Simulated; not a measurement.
# Gd4As4P, r2SCAN: a self-consistent calculation at fixed positions

Program: an electronic-structure code (development build), plane waves with its own PAW datasets. The cell is a crystal's, with a point defect. It was generated, and needn't be a real material.

## Input

Lengths are in Å, energies in eV and positions fractional. Keys for the starting density, mixing and convergence are left out.

```yaml
crystal:
  lattice:
    - [-5.930743, -0.021271, 0.0]
    - [0.0, 0.000175, 6.017582]
    - [2.986643, 5.949365, 3.008966]
  atoms:
    - { symbol: Gd, position: [0.98267, 0.99223, 0.014285] }
    - { symbol: Gd, position: [0.502015, 0.496803, 0.016048] }
    - { symbol: Gd, position: [0.752942, 0.732833, 0.533262] }
    - { symbol: Gd, position: [0.230846, 0.254278, 0.477111] }
    - { symbol: As, position: [0.745722, 0.276126, 0.51199] }
    - { symbol: As, position: [0.244849, 0.784561, 0.476156] }
    - { symbol: As, position: [0.990949, 0.504216, 0.007928] }
    - { symbol: As, position: [0.515898, 0.014965, 0.011562] }
    - { symbol: P, position: [0.61086, 0.872835, 0.762842] }
kpoints:
  mp_grid: { grid: [4, 4, 3], shift: [0.0, 0.5, 0.0] }
magnetization:
  spin_polarized: false
scf:
  occupations: { method: fermi_dirac, width: 0.0101 }
  lower_state_search: standard
hamiltonian:
  pseudopotentials: { kind: paw }
  xc: r2scan
basis:
  ecutwfc: 500
```

## Result

- Free energy: -57580.5668 eV per cell, -6397.8408 eV per atom (its zero depends on the PAW datasets)
- Energy extrapolated to zero smearing: -57580.5655 eV per cell
- Valence electrons: 137
- k-points at the start of the run: 24
- Spin: not polarised

Electrons near each atom are the smooth valence density's integral over a sphere (radii in Å: Gd 1.40, As 1.40, P 1.39). The spheres may overlap, only waves up to 11 Å⁻¹ are summed, and the values aren't ionic charges.

| Atom | Electrons |
|---|---|
| Gd 1 | 15.98 |
| Gd 2 | 15.92 |
| Gd 3 | 15.94 |
| Gd 4 | 15.92 |
| As 5 | 14.22 |
| As 6 | 14.25 |
| As 7 | 14.31 |
| As 8 | 14.19 |
| P 9 | 4.98 |

Long-wave Fourier components of the smooth valence density, as its integral over the cell times exp(-iG·r), in electrons:

| h k l | d, Å | Re | Im |
|---|---|---|---|
| 0 0 1 | 5.939 | 0.78 | -0.72 |
| 0 1 1 | 5.368 | -3.49 | 1.81 |
| 0 1 0 | 5.368 | 1.16 | 1.91 |
| 1 0 -1 | 5.321 | 7.83 | 6.55 |
| 1 0 0 | 5.291 | -0.68 | 6.30 |
| 1 1 0 | 4.224 | -3.05 | -2.51 |
| 1 -1 -1 | 4.224 | 2.44 | 4.21 |
| 1 -1 -2 | 3.450 | 3.15 | -2.44 |
| 1 1 -1 | 3.450 | 2.18 | 14.0 |
| 1 1 1 | 3.434 | 2.97 | 4.61 |
| 1 -1 0 | 3.434 | 2.98 | -2.82 |
| 0 1 2 | 3.308 | 0.40 | -1.53 |
| 0 1 -1 | 3.307 | 4.17 | -0.49 |
| 1 0 -2 | 3.304 | -9.66 | 0.76 |

This state isn't known to be the ground state.
